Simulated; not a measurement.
# BeSe, a composed functional: a self-consistent calculation at fixed positions

Program: an electronic-structure code (development build), plane waves with its own PAW datasets. The cell is a known structure type with other elements put in, then strained and with its atoms displaced. It was generated, and needn't be a real material.

## Input

Lengths are in Å, energies in eV and positions fractional. Keys for the starting density, mixing and convergence are left out.

```yaml
crystal:
  lattice:
    - [0.016067, 2.646397, 2.609609]
    - [2.591028, 0.022617, 2.603059]
    - [2.634414, 2.683233, -0.020769]
  atoms:
    - { symbol: Be, position: [0.00619, 0.022943, 0.013688] }
    - { symbol: Se, position: [0.221489, 0.274452, 0.238374] }
kpoints:
  mp_grid: { grid: [4, 4, 4], shift: [0, 0, 0] }
magnetization:
  spin_polarized: false
scf:
  occupations: { method: fermi_dirac }
hamiltonian:
  pseudopotentials: { kind: paw }
  xc:
    exchange: pbe
    correlation: pbe
    exx: [{ coeff: 0.31, omega: 0.554 }, { coeff: 0.122 }]
basis:
  ecutwfc: 420
```

## Result

The hybrid ran on the mesh above. Its free energy and density were then corrected to a 6×6×6 mesh, by adding the change that a PBE run showed between the two meshes.

- Free energy: -5565.3479 eV per cell, -2782.6740 eV per atom (its zero depends on the PAW datasets)
- Valence electrons: 18
- k-points at the start of the run: 36
- Spin: not polarised

Electrons near each atom are the smooth valence density's integral over a sphere (radii in Å: Be 1.31, Se 1.40). The spheres may overlap, only waves up to 11 Å⁻¹ are summed, and the values aren't ionic charges.

| Atom | Electrons |
|---|---|
| Be 1 | 2.01 |
| Se 2 | 15.28 |

Long-wave Fourier components of the smooth valence density, as its integral over the cell times exp(-iG·r), in electrons:

| h k l | d, Å | Re | Im |
|---|---|---|---|
| 0 0 1 | 3.070 | 1.36 | -11.1 |
| 1 1 1 | 3.037 | -0.58 | 10.8 |
| 1 0 0 | 3.013 | 2.48 | -10.8 |
| 0 1 0 | 3.003 | -1.16 | -10.9 |
| 1 0 1 | 2.653 | -9.36 | -2.56 |
| 1 1 0 | 2.617 | -9.58 | -0.31 |
| 0 1 1 | 2.604 | -9.53 | 0.71 |
| 1 1 2 | 1.880 | 7.13 | 1.22 |
| 0 1 -1 | 1.868 | 7.05 | -1.61 |
| 2 1 1 | 1.858 | 6.87 | 1.95 |
| 1 0 -1 | 1.855 | 7.17 | 0.77 |
| 1 -1 0 | 1.838 | 6.71 | 2.31 |
| 1 2 1 | 1.836 | 7.01 | -0.38 |
| 1 0 2 | 1.609 | -2.07 | 5.71 |

This state isn't known to be the ground state.
